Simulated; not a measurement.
# CuZn3F12K4, r2SCAN +U: a self-consistent calculation at fixed positions

Program: an electronic-structure code (development build), plane waves with its own PAW datasets. The cell is a crystal's, with a point defect. It was generated, and needn't be a real material.

## Input

Lengths are in Å, energies in eV and positions fractional. Keys for the starting density, mixing and convergence are left out.

```yaml
crystal:
  lattice:
    - [4.0909294, 4.0909294, 0.0]
    - [-4.0909294, 4.0909294, 0.0]
    - [0.0, 0.0, 8.1818588]
  atoms:
    - { symbol: Cu, position: [0.0, 0.0, 0.0], spin: 2.0 }
    - { symbol: Zn, position: [0.0, 0.0, 0.5] }
    - { symbol: Zn, position: [0.5, 0.5, 0.0] }
    - { symbol: Zn, position: [0.5, 0.5, 0.5] }
    - { symbol: F, position: [0.25, 0.75, 0.0] }
    - { symbol: F, position: [0.25, 0.75, 0.5] }
    - { symbol: F, position: [0.75, 0.25, 0.0] }
    - { symbol: F, position: [0.75, 0.25, 0.5] }
    - { symbol: F, position: [0.25, 0.25, 0.0] }
    - { symbol: F, position: [0.25, 0.25, 0.5] }
    - { symbol: F, position: [0.75, 0.75, 0.0] }
    - { symbol: F, position: [0.75, 0.75, 0.5] }
    - { symbol: F, position: [0.0, 0.0, 0.25] }
    - { symbol: F, position: [0.0, 0.0, 0.75] }
    - { symbol: F, position: [0.5, 0.5, 0.25] }
    - { symbol: F, position: [0.5, 0.5, 0.75] }
    - { symbol: K, position: [0.5, 0.0, 0.25] }
    - { symbol: K, position: [0.5, 0.0, 0.75] }
    - { symbol: K, position: [0.0, 0.5, 0.25] }
    - { symbol: K, position: [0.0, 0.5, 0.75] }
kpoints:
  mp_grid: { grid: [3, 3, 3], shift: [0.0, 0.0, 0.5] }
magnetization:
  spin_polarized: true
scf:
  occupations: { method: fermi_dirac }
hamiltonian:
  pseudopotentials: { kind: paw }
  xc: r2scan
  hubbard:
    projectors: all-electron-ortho-atomic
    sites: [{ species: Cu, l: d, u_eff: 5.41 }]
basis:
  ecutwfc: 500
total_charge: 1
```

## Result

- Free energy: -32517.1746 eV per cell, -1625.8587 eV per atom (its zero depends on the PAW datasets)
- Energy extrapolated to zero smearing: -32517.1150 eV per cell
- Valence electrons: 174
- k-points at the start of the run: 6
- Spin: collinear
- Total spin moment of the cell: about 1.4 μB

Electrons near each atom are the smooth valence density's integral over a sphere (radii in Å: Cu 1.40, Zn 1.40, F 0.96, K 1.40). The spheres may overlap, only waves up to 11 Å⁻¹ are summed, and the values aren't ionic charges. The spin moments are the program's own, from other spheres that don't overlap.

| Atom | Electrons | Spin moment, μB |
|---|---|---|
| Cu 1 | 18.36 | 0.97 |
| Zn 2 | 11.39 | 0.00 |
| Zn 3 | 11.39 | 0.07 |
| Zn 4 | 11.40 | 0.01 |
| F 5 | 6.70 | 0.08 |
| F 6 | 6.71 | 0.00 |
| F 7 | 6.70 | 0.08 |
| F 8 | 6.71 | 0.00 |
| F 9 | 6.70 | 0.08 |
| F 10 | 6.71 | 0.00 |
| F 11 | 6.70 | 0.08 |
| F 12 | 6.71 | 0.00 |
| F 13 | 6.72 | 0.04 |
| F 14 | 6.72 | 0.04 |
| F 15 | 6.71 | 0.02 |
| F 16 | 6.71 | 0.02 |
| K 17 | 7.79 | 0.00 |
| K 18 | 7.79 | 0.00 |
| K 19 | 7.79 | 0.00 |
| K 20 | 7.79 | 0.00 |

Eigenvalues of the Hubbard occupation matrices (spin up; spin down):

- Cu 1 3d: 0.99 0.99 0.99 0.99 0.99; 0.18 0.86 0.99 0.99 1.00

Long-wave Fourier components of the smooth valence density, as its integral over the cell times exp(-iG·r), in electrons:

| h k l | d, Å | Re | Im |
|---|---|---|---|
| 0 0 1 | 8.182 | 6.82 | 0.00 |
| 0 1 0 | 5.785 | 6.71 | 0.00 |
| 1 0 0 | 5.785 | 6.71 | 0.00 |
| 0 1 1 | 4.724 | 6.56 | 0.00 |
| 0 1 -1 | 4.724 | 6.56 | 0.00 |
| 1 0 1 | 4.724 | 6.56 | 0.00 |
| 1 0 -1 | 4.724 | 6.56 | 0.00 |
| 0 0 2 | 4.091 | 43.8 | 0.00 |
| 1 1 0 | 4.091 | 43.8 | 0.00 |
| 1 -1 0 | 4.091 | 43.8 | 0.00 |
| 1 1 1 | 3.659 | 6.26 | 0.00 |
| 1 1 -1 | 3.659 | 6.26 | 0.00 |
| 1 -1 1 | 3.659 | 6.26 | 0.00 |
| 1 -1 -1 | 3.659 | 6.26 | 0.00 |

This state isn't known to be the ground state.
